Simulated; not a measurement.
# Cs4P6, a composed functional: a self-consistent calculation at fixed positions

Program: an electronic-structure code (development build), plane waves with its own PAW datasets. The cell is a slab in vacuum. It was generated, and needn't be a real material.

## Input

Lengths are in Å, energies in eV and positions fractional. Keys for the starting density, mixing and convergence are left out.

```yaml
crystal:
  lattice:
    - [6.768411, 0.0, 0.0]
    - [3.218697, -8.189355, 0.0]
    - [0.0, 0.0, 22.21431132]
  atoms:
    - { symbol: Cs, position: [0.684987, 0.632339, 0.47711184] }
    - { symbol: Cs, position: [0.079588, 0.83329, 0.61736379] }
    - { symbol: P, position: [0.064108, 0.236796, 0.44846995] }
    - { symbol: P, position: [0.102826, 0.01119, 0.4849561] }
    - { symbol: P, position: [0.868777, 0.857973, 0.38384886] }
    - { symbol: P, position: [0.541094, 0.468959, 0.61685262] }
    - { symbol: P, position: [0.811115, 0.329044, 0.38263622] }
    - { symbol: P, position: [0.079974, 0.845089, 0.44526487] }
    - { symbol: Cs, position: [0.663922, 0.165908, 0.4854639] }
    - { symbol: Cs, position: [0.081832, 0.355135, 0.60780582] }
kpoints:
  mp_grid: { grid: [3, 3, 1], shift: [0.0, 0.5, 0.0] }
magnetization:
  spin_polarized: false
scf:
  occupations: { method: cold, width: 0.0105 }
  lower_state_search: "off"
hamiltonian:
  pseudopotentials: { kind: paw }
  xc: { exchange: slater, correlation: pbe }
efield:
  axis: 3
  dipole_correction: true
  amplitude: -0.121
basis:
  ecutwfc: 420
```

## Result

- Free energy: -26022.6351 eV per cell, -2602.2635 eV per atom (its zero depends on the PAW datasets)
- Energy extrapolated to zero smearing: -26022.6347 eV per cell
- Valence electrons: 66
- k-points at the start of the run: 5
- Spin: not polarised

Electrons near each atom are the smooth valence density's integral over a sphere (radii in Å: Cs 1.40, P 1.39). The spheres may overlap, only waves up to 11 Å⁻¹ are summed, and the values aren't ionic charges.

| Atom | Electrons |
|---|---|
| Cs 1 | 6.67 |
| Cs 2 | 6.67 |
| P 3 | 4.69 |
| P 4 | 5.42 |
| P 5 | 4.48 |
| P 6 | 3.97 |
| P 7 | 4.23 |
| P 8 | 5.43 |
| Cs 9 | 6.75 |
| Cs 10 | 6.66 |

Long-wave Fourier components of the smooth valence density, as its integral over the cell times exp(-iG·r), in electrons:

| h k l | d, Å | Re | Im |
|---|---|---|---|
| 0 0 1 | 22.214 | -55.9 | 2.33 |
| 0 0 2 | 11.107 | 31.7 | -1.13 |
| 0 1 0 | 8.189 | 1.05 | -2.93 |
| 0 1 1 | 7.684 | -2.37 | -2.05 |
| 0 1 -1 | 7.684 | -1.73 | 7.77 |
| 0 0 3 | 7.405 | -7.17 | -4.21 |
| 0 1 2 | 6.591 | 4.45 | 4.78 |
| 0 1 -2 | 6.591 | 4.07 | -9.98 |
| 1 0 0 | 6.299 | 15.9 | 7.36 |
| 1 1 0 | 6.210 | 11.6 | -3.29 |
| 1 0 1 | 6.060 | -4.80 | -7.02 |
| 1 0 -1 | 6.060 | -20.3 | -6.67 |
| 1 1 1 | 5.981 | -10.6 | 4.25 |
| 1 1 -1 | 5.981 | -8.46 | 2.90 |

This state isn't known to be the ground state.
